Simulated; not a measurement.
# Zn4Ge4Li8, PBE: a self-consistent calculation at fixed positions

Program: an electronic-structure code (development build), plane waves with its own PAW datasets. The cell is a slab in vacuum. It was generated, and needn't be a real material.

## Input

Lengths are in Å, energies in eV and positions fractional. Keys for the starting density, mixing and convergence are left out.

```yaml
crystal:
  lattice:
    - [4.317416, 0.0, 0.0]
    - [2.246541, 3.750444, 0.0]
    - [0.0, 0.0, 24.588002]
  atoms:
    - { symbol: Zn, position: [0.724084, 0.839067, 0.011238] }
    - { symbol: Zn, position: [0.148319, 0.078039, 0.164123] }
    - { symbol: Zn, position: [0.428297, 0.476679, 0.307724] }
    - { symbol: Zn, position: [0.786705, 0.899163, 0.445259] }
    - { symbol: Ge, position: [0.837123, 0.652625, 0.12163] }
    - { symbol: Ge, position: [0.085845, 0.186603, 0.267937] }
    - { symbol: Ge, position: [0.365123, 0.50607, 0.411071] }
    - { symbol: Ge, position: [0.740597, 0.799159, 0.556625] }
    - { symbol: Li, position: [0.097754, 0.134412, 0.051112] }
    - { symbol: Li, position: [0.509952, 0.494473, 0.183681] }
    - { symbol: Li, position: [0.700745, 0.883484, 0.342965] }
    - { symbol: Li, position: [0.172334, 0.164273, 0.464661] }
    - { symbol: Li, position: [0.468296, 0.490668, 0.079397] }
    - { symbol: Li, position: [0.718785, 0.782746, 0.231721] }
    - { symbol: Li, position: [0.059962, 0.231874, 0.376756] }
    - { symbol: Li, position: [0.435431, 0.647283, 0.518399] }
kpoints:
  mp_grid: { grid: [5, 5, 1], shift: [0.0, 0.5, 0.0] }
magnetization:
  spin_polarized: false
scf:
  occupations: { method: fermi_dirac }
  lower_state_search: "off"
hamiltonian:
  pseudopotentials: { kind: paw }
  xc: pbe
basis:
  ecutwfc: 420
```

## Result

- Free energy: -32092.1825 eV per cell, -2005.7614 eV per atom (its zero depends on the PAW datasets)
- Energy extrapolated to zero smearing: -32092.1057 eV per cell
- Valence electrons: 128
- k-points at the start of the run: 13
- Spin: not polarised

Electrons near each atom are the smooth valence density's integral over a sphere (radii in Å: Zn 1.40, Ge 1.40, Li 1.40). The spheres may overlap, only waves up to 11 Å⁻¹ are summed, and the values aren't ionic charges.

| Atom | Electrons |
|---|---|
| Zn 1 | 10.97 |
| Zn 2 | 11.41 |
| Zn 3 | 11.36 |
| Zn 4 | 11.48 |
| Ge 5 | 13.06 |
| Ge 6 | 13.01 |
| Ge 7 | 13.19 |
| Ge 8 | 12.62 |
| Li 9 | 2.75 |
| Li 10 | 3.03 |
| Li 11 | 2.87 |
| Li 12 | 3.00 |
| Li 13 | 2.89 |
| Li 14 | 2.97 |
| Li 15 | 3.02 |
| Li 16 | 3.15 |

Long-wave Fourier components of the smooth valence density, as the integral over the cell of the density times exp(-iG·r), in electrons:

| h k l | d, Å | Re | Im |
|---|---|---|---|
| 0 0 1 | 24.588 | -16.4 | -65.0 |
| 0 0 2 | 12.294 | 13.3 | -4.83 |
| 0 0 3 | 8.196 | -7.26 | -11.2 |
| 0 0 4 | 6.147 | 1.87 | -5.12 |
| 0 0 5 | 4.918 | 3.12 | 1.47 |
| 0 0 6 | 4.098 | -6.49 | 12.7 |
| 1 1 0 | 3.780 | -18.0 | 1.80 |
| 0 1 0 | 3.750 | 1.14 | 16.8 |
| 1 1 1 | 3.736 | -17.2 | -21.1 |
| 1 1 -1 | 3.736 | 0.99 | -13.8 |
| 0 1 1 | 3.708 | -4.78 | 3.87 |
| 0 1 -1 | 3.708 | 13.5 | -8.01 |
| 1 0 0 | 3.704 | 2.36 | 12.1 |
| 1 0 1 | 3.663 | -0.43 | -2.34 |

This state isn't known to be the ground state.
